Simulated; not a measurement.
# Zr4Rh4, PBEsol: a self-consistent calculation at fixed positions

Program: an electronic-structure code (development build), plane waves with its own PAW datasets. The cell is strained, with displaced atoms. It was generated, and needn't be a real material.

## Input

Lengths are in Å, energies in eV and positions fractional. Keys for the starting density, mixing and convergence are left out.

```yaml
crystal:
  lattice:
    - [6.743452, -0.081666, -0.124353]
    - [-0.054321, 4.47568, 0.111336]
    - [-0.100908, 0.135825, 5.161705]
  atoms:
    - { symbol: Zr, position: [0.182316, 0.218976, 0.134547] }
    - { symbol: Zr, position: [0.326788, 0.750708, 0.627906] }
    - { symbol: Zr, position: [0.665701, 0.233667, 0.373988] }
    - { symbol: Zr, position: [0.835131, 0.772312, 0.876238] }
    - { symbol: Rh, position: [0.043482, 0.267506, 0.596365], spin: 1, spin_axis: [0.93621, 0.34024, -0.08804] }
    - { symbol: Rh, position: [0.458213, 0.723745, 0.122675], spin: 1, spin_axis: [0.01403, -0.99367, -0.11143] }
    - { symbol: Rh, position: [0.521276, 0.240988, 0.896971], spin: 1, spin_axis: [-0.80894, 0.08268, 0.58205] }
    - { symbol: Rh, position: [0.990846, 0.75779, 0.428651], spin: 1, spin_axis: [0.10016, -0.76458, 0.6367] }
kpoints:
  mp_grid: { grid: [3, 4, 4], shift: [0.0, 0.5, 0.0] }
magnetization:
  noncollinear: true
  spin_orbit: false
scf:
  occupations: { method: gaussian, width: 0.0226 }
hamiltonian:
  pseudopotentials: { kind: paw }
  xc: pbesol
basis:
  ecutwfc: 420
```

## Result

- Free energy: -41873.0378 eV per cell, -5234.1297 eV per atom (its zero depends on the PAW datasets)
- Energy extrapolated to zero smearing: -41873.0368 eV per cell
- Valence electrons: 116
- k-points at the start of the run: 48
- Spin: spinor wavefunctions, with every site's spin moment under 0.01 μB

Electrons near each atom are the smooth valence density's integral over a sphere (radii in Å: Zr 1.40, Rh 1.40). The spheres may overlap, only waves up to 11 Å⁻¹ are summed, and the values aren't ionic charges.

| Atom | Electrons |
|---|---|
| Zr 1 | 10.06 |
| Zr 2 | 10.15 |
| Zr 3 | 9.97 |
| Zr 4 | 9.93 |
| Rh 5 | 16.61 |
| Rh 6 | 16.48 |
| Rh 7 | 16.49 |
| Rh 8 | 16.70 |

Long-wave Fourier components of the smooth valence density, as its integral over the cell times exp(-iG·r), in electrons:

| h k l | d, Å | Re | Im |
|---|---|---|---|
| 1 0 0 | 6.738 | -0.44 | -6.00 |
| 0 0 1 | 5.154 | -3.21 | 0.26 |
| 0 1 0 | 4.470 | 1.44 | 0.02 |
| 1 0 -1 | 4.169 | -30.2 | -1.80 |
| 1 0 1 | 4.022 | -32.5 | 4.40 |
| 1 -1 0 | 3.765 | 0.51 | -0.72 |
| 1 1 0 | 3.687 | 2.12 | 3.18 |
| 0 1 1 | 3.465 | 8.48 | -1.73 |
| 2 0 0 | 3.369 | 28.4 | -1.47 |
| 0 1 -1 | 3.296 | -7.09 | -1.64 |
| 1 -1 -1 | 3.136 | 8.72 | -0.29 |
| 1 1 1 | 3.029 | -9.93 | -4.27 |
| 1 1 -1 | 2.969 | -2.48 | 3.95 |
| 1 -1 1 | 2.953 | 12.0 | -1.16 |

This state isn't known to be the ground state.
